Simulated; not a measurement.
# Ca4F7As, a composed functional: a self-consistent calculation at fixed positions

Program: an electronic-structure code (development build), plane waves with its own PAW datasets. The cell is a crystal's, with a point defect. It was generated, and needn't be a real material.

## Input

Lengths are in Å, energies in eV and positions fractional. Keys for the starting density, mixing and convergence are left out.

```yaml
crystal:
  lattice:
    - [-5.558036, -0.07098, 0.241286]
    - [-0.241286, 0.033651, 5.740306]
    - [-2.828681, 5.519499, 3.024448]
  atoms:
    - { symbol: Ca, position: [0.250519, 0.269856, 0.488759] }
    - { symbol: Ca, position: [0.7346, 0.75343, 0.493897] }
    - { symbol: Ca, position: [0.986279, 0.485845, 0.017323] }
    - { symbol: Ca, position: [0.511543, 0.004469, 0.990671] }
    - { symbol: F, position: [0.617991, 0.126707, 0.244286] }
    - { symbol: F, position: [0.124631, 0.626973, 0.266338] }
    - { symbol: F, position: [0.882764, 0.891999, 0.717805] }
    - { symbol: As, position: [0.395508, 0.403014, 0.738576] }
    - { symbol: F, position: [0.881871, 0.383862, 0.752289] }
    - { symbol: F, position: [0.387547, 0.842793, 0.760238] }
    - { symbol: F, position: [0.62401, 0.61319, 0.25961] }
    - { symbol: F, position: [0.140737, 0.12599, 0.240896] }
kpoints:
  mp_grid: { grid: [4, 4, 3], shift: [0.0, 0.0, 0.0] }
magnetization:
  spin_polarized: false
scf:
  occupations: { method: fermi_dirac, width: 0.0375 }
  lower_state_search: "off"
hamiltonian:
  pseudopotentials: { kind: paw }
  xc: { exchange: r2scan, correlation: pbesol }
total_charge: -1
basis:
  ecutwfc: 500
```

## Result

- Free energy: -17859.9262 eV per cell, -1488.3272 eV per atom (its zero depends on the PAW datasets)
- Energy extrapolated to zero smearing: -17859.9145 eV per cell
- Valence electrons: 105
- k-points at the start of the run: 26
- Spin: not polarised

Electrons near each atom are the smooth valence density's integral over a sphere (radii in Å: Ca 1.40, F 0.96, As 1.40). The spheres may overlap, only waves up to 11 Å⁻¹ are summed, and the values aren't ionic charges.

| Atom | Electrons |
|---|---|
| Ca 1 | 8.58 |
| Ca 2 | 8.78 |
| Ca 3 | 8.60 |
| Ca 4 | 8.64 |
| F 5 | 6.78 |
| F 6 | 6.79 |
| F 7 | 6.77 |
| As 8 | 14.71 |
| F 9 | 6.76 |
| F 10 | 6.77 |
| F 11 | 6.79 |
| F 12 | 6.78 |

Long-wave Fourier components of the smooth valence density, as its integral over the cell times exp(-iG·r), in electrons:

| h k l | d, Å | Re | Im |
|---|---|---|---|
| 0 0 1 | 5.536 | -2.33 | 5.49 |
| 0 1 1 | 5.113 | 3.66 | -7.58 |
| 0 1 0 | 5.057 | -8.02 | -3.54 |
| 1 0 0 | 5.009 | -7.18 | -2.96 |
| 1 0 1 | 4.904 | 2.69 | -5.54 |
| 1 1 1 | 4.163 | -5.90 | 2.26 |
| 1 -1 0 | 3.821 | 5.82 | 3.01 |
| 1 1 0 | 3.344 | -20.3 | 4.60 |
| 1 1 2 | 3.312 | -24.3 | -5.56 |
| 1 -1 -1 | 3.186 | -21.9 | -5.81 |
| 0 1 2 | 3.121 | 3.61 | 1.20 |
| 1 0 -1 | 3.110 | -1.88 | 5.15 |
| 1 -1 1 | 3.106 | -28.5 | 3.46 |
| 0 1 -1 | 3.083 | 0.50 | 2.17 |

This state isn't known to be the ground state.
